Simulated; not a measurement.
# O4Zr2, HSE06: a self-consistent calculation at fixed positions

Program: an electronic-structure code (development build), plane waves with its own PAW datasets. The cell is strained, with displaced atoms. It was generated, and needn't be a real material.

## Input

Lengths are in Å, energies in eV and positions fractional. Keys for the starting density, mixing and convergence are left out.

```yaml
crystal:
  lattice:
    - [3.71307883, -0.01949874, 0.05630494]
    - [-0.01949874, 3.7270447, 0.08233181]
    - [0.08123389, 0.11878413, 5.31156663]
  atoms:
    - { symbol: O, position: [0.02490388, 0.49938485, 0.03695898] }
    - { symbol: O, position: [0.00912111, 0.50550429, 0.55794767] }
    - { symbol: O, position: [0.48853356, 0.98665822, 0.43706032] }
    - { symbol: O, position: [0.5121562, 0.01039419, 0.95067727] }
    - { symbol: Zr, position: [0.02281235, 0.01615899, 0.99825973] }
    - { symbol: Zr, position: [0.49779589, 0.54160841, 0.49963166] }
kpoints:
  mp_grid: { grid: [3, 3, 2], shift: [0, 0, 0] }
magnetization:
  spin_polarized: false
scf:
  occupations: { method: fermi_dirac }
hamiltonian:
  pseudopotentials: { kind: paw }
  xc: hse06
basis:
  ecutwfc: 420
```

## Result

The hybrid ran on the mesh above. Its free energy and density were then corrected to a 5×5×4 mesh, by adding the change that a PBE run showed between the two meshes.

- Free energy: -10645.0274 eV per cell, -1774.1712 eV per atom (its zero depends on the PAW datasets)
- Valence electrons: 48
- k-points at the start of the run: 10
- Spin: not polarised

Electrons near each atom are the smooth valence density's integral over a sphere (radii in Å: O 0.95, Zr 1.40). The spheres may overlap, only waves up to 11 Å⁻¹ are summed, and the values aren't ionic charges.

| Atom | Electrons |
|---|---|
| O 1 | 5.96 |
| O 2 | 5.95 |
| O 3 | 6.03 |
| O 4 | 5.96 |
| Zr 5 | 11.31 |
| Zr 6 | 11.56 |

Long-wave Fourier components of the smooth valence density, as its integral over the cell times exp(-iG·r), in electrons:

| h k l | d, Å | Re | Im |
|---|---|---|---|
| 0 0 1 | 5.306 | 0.40 | 0.35 |
| 0 1 0 | 3.724 | 0.12 | 1.38 |
| 1 0 0 | 3.712 | -0.12 | -2.19 |
| 0 1 1 | 3.114 | 12.2 | -3.92 |
| 1 0 1 | 3.086 | 11.7 | 0.45 |
| 1 0 -1 | 2.998 | 12.0 | -1.59 |
| 0 1 -1 | 2.986 | 11.2 | -2.08 |
| 0 0 2 | 2.653 | 24.0 | 0.88 |
| 1 -1 0 | 2.644 | -7.00 | 2.05 |
| 1 1 0 | 2.614 | -6.98 | -1.47 |
| 1 1 1 | 2.396 | -0.66 | 1.18 |
| 1 -1 -1 | 2.376 | -0.22 | -0.74 |
| 1 -1 1 | 2.357 | 0.07 | -1.00 |
| 1 1 -1 | 2.297 | 0.14 | 1.39 |

This state isn't known to be the ground state.
